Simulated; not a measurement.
# Na2C4Os2N4, PBEsol: a self-consistent calculation at fixed positions

Program: an electronic-structure code (development build), plane waves with its own PAW datasets. The cell is a known structure type with other elements put in, at an estimated volume. It was generated, and needn't be a real material.

## Input

Lengths are in Å, energies in eV and positions fractional. Keys for the starting density, mixing and convergence are left out.

```yaml
crystal:
  lattice:
    - [0.0, 3.65134001, 0.0]
    - [3.23404328, -1.8256695, 0.0]
    - [0.61067905, 0.0, -17.06081052]
  atoms:
    - { symbol: Na, position: [0.9611, 0.0, 0.25] }
    - { symbol: Na, position: [0.0389, 0.0, 0.75] }
    - { symbol: C, position: [0.8008, 0.3862, 0.8911] }
    - { symbol: C, position: [0.4146, 0.6138, 0.6089] }
    - { symbol: C, position: [0.1992, 0.6138, 0.1089] }
    - { symbol: C, position: [0.5854, 0.3862, 0.3911] }
    - { symbol: Os, position: [0.5, 0.5, 0.5] }
    - { symbol: Os, position: [0.0, 0.5, 0.0] }
    - { symbol: "N", position: [0.693, 0.3216, 0.8282] }
    - { symbol: "N", position: [0.3714, 0.6784, 0.6718] }
    - { symbol: "N", position: [0.307, 0.6784, 0.1718] }
    - { symbol: "N", position: [0.6286, 0.3216, 0.3282] }
kpoints:
  mp_grid: { grid: [6, 6, 1], shift: [0.0, 0.0, 0.5] }
magnetization:
  spin_polarized: false
scf:
  occupations: { method: fermi_dirac }
  lower_state_search: "off"
hamiltonian:
  pseudopotentials: { kind: paw }
  xc: pbesol
basis:
  ecutwfc: 420
```

## Result

- Free energy: -27944.9127 eV per cell, -2328.7427 eV per atom (its zero depends on the PAW datasets)
- Energy extrapolated to zero smearing: -27944.6696 eV per cell
- Valence electrons: 86
- k-points at the start of the run: 13
- Spin: not polarised

Electrons near each atom are the smooth valence density's integral over a sphere (radii in Å: Na 1.40, C 1.06, Os 1.40, N 1.02). The spheres may overlap, only waves up to 11 Å⁻¹ are summed, and the values aren't ionic charges.

| Atom | Electrons |
|---|---|
| Na 1 | 8.29 |
| Na 2 | 8.29 |
| C 3 | 4.84 |
| C 4 | 4.84 |
| C 5 | 4.84 |
| C 6 | 4.84 |
| Os 7 | 14.61 |
| Os 8 | 14.61 |
| N 9 | 5.39 |
| N 10 | 5.39 |
| N 11 | 5.39 |
| N 12 | 5.39 |

Long-wave Fourier components of the smooth valence density, as its integral over the cell times exp(-iG·r), in electrons:

| h k l | d, Å | Re | Im |
|---|---|---|---|
| 0 0 2 | 8.530 | 4.80 | 0.00 |
| 0 0 4 | 4.265 | 21.2 | 0.00 |
| 0 1 0 | 3.232 | -19.3 | 0.00 |
| 1 0 0 | 3.179 | 3.15 | 0.00 |
| 1 -1 0 | 3.179 | 3.15 | 0.00 |
| 1 0 1 | 3.135 | 24.9 | 0.00 |
| 1 -1 -1 | 3.135 | -24.9 | 0.00 |
| 1 -1 1 | 3.115 | -23.5 | 0.00 |
| 1 0 -1 | 3.115 | 23.5 | 0.00 |
| 0 1 2 | 3.059 | -13.6 | 0.00 |
| 1 0 2 | 2.996 | -25.2 | 0.00 |
| 1 -1 -2 | 2.996 | -25.2 | 0.00 |
| 0 1 -2 | 2.987 | -45.3 | 0.00 |
| 1 0 -2 | 2.962 | 6.30 | 0.00 |

This state isn't known to be the ground state.
